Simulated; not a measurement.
# NdO6Ba2Re, a composed functional: a self-consistent calculation at fixed positions

Program: an electronic-structure code (development build), plane waves with its own PAW datasets. The cell is a known structure type with other elements put in, then strained and with its atoms displaced. It was generated, and needn't be a real material.

## Input

Lengths are in Å, energies in eV and positions fractional. Keys for the starting density, mixing and convergence are left out.

```yaml
crystal:
  lattice:
    - [-0.043164, 4.150362, 4.149804]
    - [4.39959, -0.152437, 4.259077]
    - [4.262063, 4.122108, -0.014909]
  atoms:
    - { symbol: Nd, position: [0.481001, 0.451104, 0.53342] }
    - { symbol: O, position: [0.780818, 0.2408, 0.238699] }
    - { symbol: O, position: [0.24979, 0.718549, 0.268678] }
    - { symbol: O, position: [0.273128, 0.736092, 0.750619] }
    - { symbol: O, position: [0.775249, 0.249382, 0.768815] }
    - { symbol: O, position: [0.231163, 0.211368, 0.785875] }
    - { symbol: O, position: [0.729781, 0.723482, 0.272831] }
    - { symbol: Ba, position: [0.243573, 0.233434, 0.264377] }
    - { symbol: Ba, position: [0.765491, 0.729951, 0.755998] }
    - { symbol: Re, position: [0.006343, 0.006283, 0.988707] }
kpoints:
  mp_grid: { grid: [4, 4, 4], shift: [0.0, 0.0, 0.0] }
magnetization:
  spin_polarized: false
scf:
  occupations: { method: fermi_dirac }
  lower_state_search: standard
hamiltonian:
  pseudopotentials: { kind: paw }
  xc: { exchange: r2scan, correlation: pbesol }
basis:
  ecutwfc: 500
```

## Result

- Free energy: -33625.7365 eV per cell, -3362.5736 eV per atom (its zero depends on the PAW datasets)
- Energy extrapolated to zero smearing: -33625.5823 eV per cell
- Valence electrons: 85
- k-points at the start of the run: 36
- Spin: not polarised

Electrons near each atom are the smooth valence density's integral over a sphere (radii in Å: Nd 1.40, O 0.95, Ba 1.40, Re 1.40). The spheres may overlap, only waves up to 11 Å⁻¹ are summed, and the values aren't ionic charges.

| Atom | Electrons |
|---|---|
| Nd 1 | 12.04 |
| O 2 | 5.70 |
| O 3 | 5.71 |
| O 4 | 5.67 |
| O 5 | 5.77 |
| O 6 | 5.91 |
| O 7 | 5.64 |
| Ba 8 | 7.34 |
| Ba 9 | 7.34 |
| Re 10 | 13.97 |

Long-wave Fourier components of the smooth valence density, as its integral over the cell times exp(-iG·r), in electrons:

| h k l | d, Å | Re | Im |
|---|---|---|---|
| 0 1 0 | 5.069 | 0.83 | -3.40 |
| 1 0 0 | 4.897 | 3.41 | -1.74 |
| 0 0 1 | 4.860 | 2.07 | 2.68 |
| 1 1 1 | 4.833 | 3.05 | -2.35 |
| 0 1 1 | 4.349 | 19.4 | -0.44 |
| 1 1 0 | 4.210 | 19.0 | -2.22 |
| 1 0 1 | 4.208 | 19.5 | 0.49 |
| 1 -1 0 | 3.089 | 13.2 | 0.84 |
| 1 2 1 | 3.057 | 11.9 | 0.77 |
| 0 1 -1 | 3.020 | 12.4 | -1.48 |
| 1 0 -1 | 2.993 | 12.4 | 0.91 |
| 1 1 2 | 2.963 | 12.2 | 2.07 |
| 2 1 1 | 2.934 | 11.9 | -1.22 |
| 0 2 1 | 2.661 | 0.88 | -2.33 |

This state isn't known to be the ground state.
